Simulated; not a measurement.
# Na2Mn2Br6, r2SCAN with spin-orbit coupling: a self-consistent calculation at fixed positions

Program: an electronic-structure code (development build), plane waves with its own PAW datasets. The cell is a known structure type with other elements put in, at an estimated volume. It was generated, and needn't be a real material.

## Input

Lengths are in Å, energies in eV and positions fractional. Keys for the starting density, mixing and convergence are left out.

```yaml
crystal:
  lattice:
    - [6.909057, 0.0, 0.0]
    - [-3.454528, 5.983426, 0.0]
    - [-3.454528, 1.994475, 6.508623]
  atoms:
    - { symbol: Na, position: [0.1449, 0.8551, 0.4347] }
    - { symbol: Na, position: [0.8551, 0.1449, 0.5653] }
    - { symbol: Mn, position: [0.3407, 0.6593, 0.0221] }
    - { symbol: Mn, position: [0.6593, 0.3407, 0.9779] }
    - { symbol: Br, position: [0.449, 0.9328, 0.2331] }
    - { symbol: Br, position: [0.0672, 0.2831, 0.2331] }
    - { symbol: Br, position: [0.7169, 0.551, 0.2331] }
    - { symbol: Br, position: [0.551, 0.0672, 0.7669] }
    - { symbol: Br, position: [0.9328, 0.7169, 0.7669] }
    - { symbol: Br, position: [0.2831, 0.449, 0.7669] }
kpoints:
  mp_grid: { grid: [3, 3, 3], shift: [0.0, 0.0, 0.0] }
magnetization:
  noncollinear: true
  spin_orbit: true
scf:
  occupations: { method: fermi_dirac }
hamiltonian:
  pseudopotentials: { kind: paw_fr }
  xc: r2scan
basis:
  ecutwfc: 500
```

## Result

- Free energy: -27526.3352 eV per cell, -2752.6335 eV per atom (its zero depends on the PAW datasets)
- Energy extrapolated to zero smearing: -27526.0937 eV per cell
- Valence electrons: 90
- k-points at the start of the run: 6
- Spin: spinor wavefunctions, with every site's spin moment under 0.01 μB

Electrons near each atom are the smooth valence density's integral over a sphere (radii in Å: Na 1.40, Mn 1.40, Br 1.40). The spheres may overlap, only waves up to 11 Å⁻¹ are summed, and the values aren't ionic charges.

| Atom | Electrons |
|---|---|
| Na 1 | 8.24 |
| Na 2 | 8.24 |
| Mn 3 | 13.96 |
| Mn 4 | 13.96 |
| Br 5 | 6.11 |
| Br 6 | 6.11 |
| Br 7 | 6.11 |
| Br 8 | 6.11 |
| Br 9 | 6.11 |
| Br 10 | 6.11 |

Long-wave Fourier components of the smooth valence density, as its integral over the cell times exp(-iG·r), in electrons:

| h k l | d, Å | Re | Im |
|---|---|---|---|
| 0 0 1 | 6.509 | 15.7 | 0.00 |
| 0 1 0 | 5.721 | -7.20 | 0.00 |
| 1 0 0 | 5.721 | -7.20 | 0.00 |
| 1 -1 -1 | 5.721 | -7.20 | 0.00 |
| 0 1 1 | 5.101 | -17.4 | 0.00 |
| 1 0 -1 | 5.101 | -17.4 | 0.00 |
| 1 -1 0 | 5.101 | -17.4 | 0.00 |
| 1 -1 -2 | 3.782 | -25.8 | 0.00 |
| 0 1 -1 | 3.782 | -25.8 | 0.00 |
| 1 0 1 | 3.782 | -25.8 | 0.00 |
| 1 1 0 | 3.454 | 25.9 | 0.00 |
| 1 -2 -1 | 3.454 | 25.9 | 0.00 |
| 2 -1 -1 | 3.454 | 25.9 | 0.00 |
| 1 0 -2 | 3.270 | -7.20 | 0.00 |

A later search on this cell and these settings reached a state 748 meV per atom lower, so the state above isn't the ground state.
